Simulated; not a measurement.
# Be2O2, r2SCAN: a self-consistent calculation at fixed positions

Program: an electronic-structure code (development build), plane waves with its own PAW datasets. The cell matches entry 9014267 of the Crystallography Open Database, at 1.035 times its volume per atom.

## Input

Lengths are in Å, energies in eV and positions fractional. Keys for the starting density, mixing and convergence are left out.

```yaml
crystal:
  lattice:
    - [2.70847461, 0.0, 0.0]
    - [-1.35423731, 2.3456082, 0.0]
    - [0.0, 0.0, 4.39550552]
  atoms:
    - { symbol: Be, position: [0.33333, 0.66667, 0.0] }
    - { symbol: Be, position: [0.66666, 0.33333, 0.5] }
    - { symbol: O, position: [0.33333, 0.66667, 0.3781] }
    - { symbol: O, position: [0.66666, 0.33333, 0.8781] }
kpoints:
  mp_grid: { grid: [8, 8, 4], shift: [0.0, 0.0, 0.0] }
magnetization:
  spin_polarized: false
scf:
  occupations: { method: fermi_dirac }
  lower_state_search: "off"
hamiltonian:
  pseudopotentials: { kind: paw }
  xc: r2scan
basis:
  ecutwfc: 500
```

## Result

- Free energy: -1330.5445 eV per cell, -332.6361 eV per atom (its zero depends on the PAW datasets)
- Energy extrapolated to zero smearing: -1330.5445 eV per cell
- Valence electrons: 16
- k-points at the start of the run: 30
- Spin: not polarised

Electrons near each atom are the smooth valence density's integral over a sphere (radii in Å: Be 1.31, O 0.95). The spheres may overlap, only waves up to 11 Å⁻¹ are summed, and the values aren't ionic charges.

| Atom | Electrons |
|---|---|
| Be 1 | 4.32 |
| Be 2 | 4.32 |
| O 3 | 5.96 |
| O 4 | 5.96 |

Long-wave Fourier components of the smooth valence density, as its integral over the cell times exp(-iG·r), in electrons:

| h k l | d, Å | Re | Im |
|---|---|---|---|
| 1 -1 0 | 2.346 | -4.02 | 0.00 |
| 0 1 0 | 2.346 | -4.02 | 0.00 |
| 1 0 0 | 2.346 | -4.02 | 0.00 |
| 0 0 2 | 2.198 | 0.62 | 7.04 |
| 0 1 1 | 2.069 | 3.91 | -3.85 |
| 0 1 -1 | 2.069 | -3.91 | -3.85 |
| 1 0 1 | 2.069 | -3.91 | 3.85 |
| 1 0 -1 | 2.069 | 3.91 | 3.85 |
| 1 -1 1 | 2.069 | 3.91 | -3.85 |
| 1 -1 -1 | 2.069 | -3.91 | -3.85 |
| 0 1 2 | 1.604 | -0.08 | -2.09 |
| 0 1 -2 | 1.604 | -0.08 | 2.09 |
| 1 0 2 | 1.604 | -0.08 | -2.09 |
| 1 0 -2 | 1.604 | -0.08 | 2.09 |

This state isn't known to be the ground state.
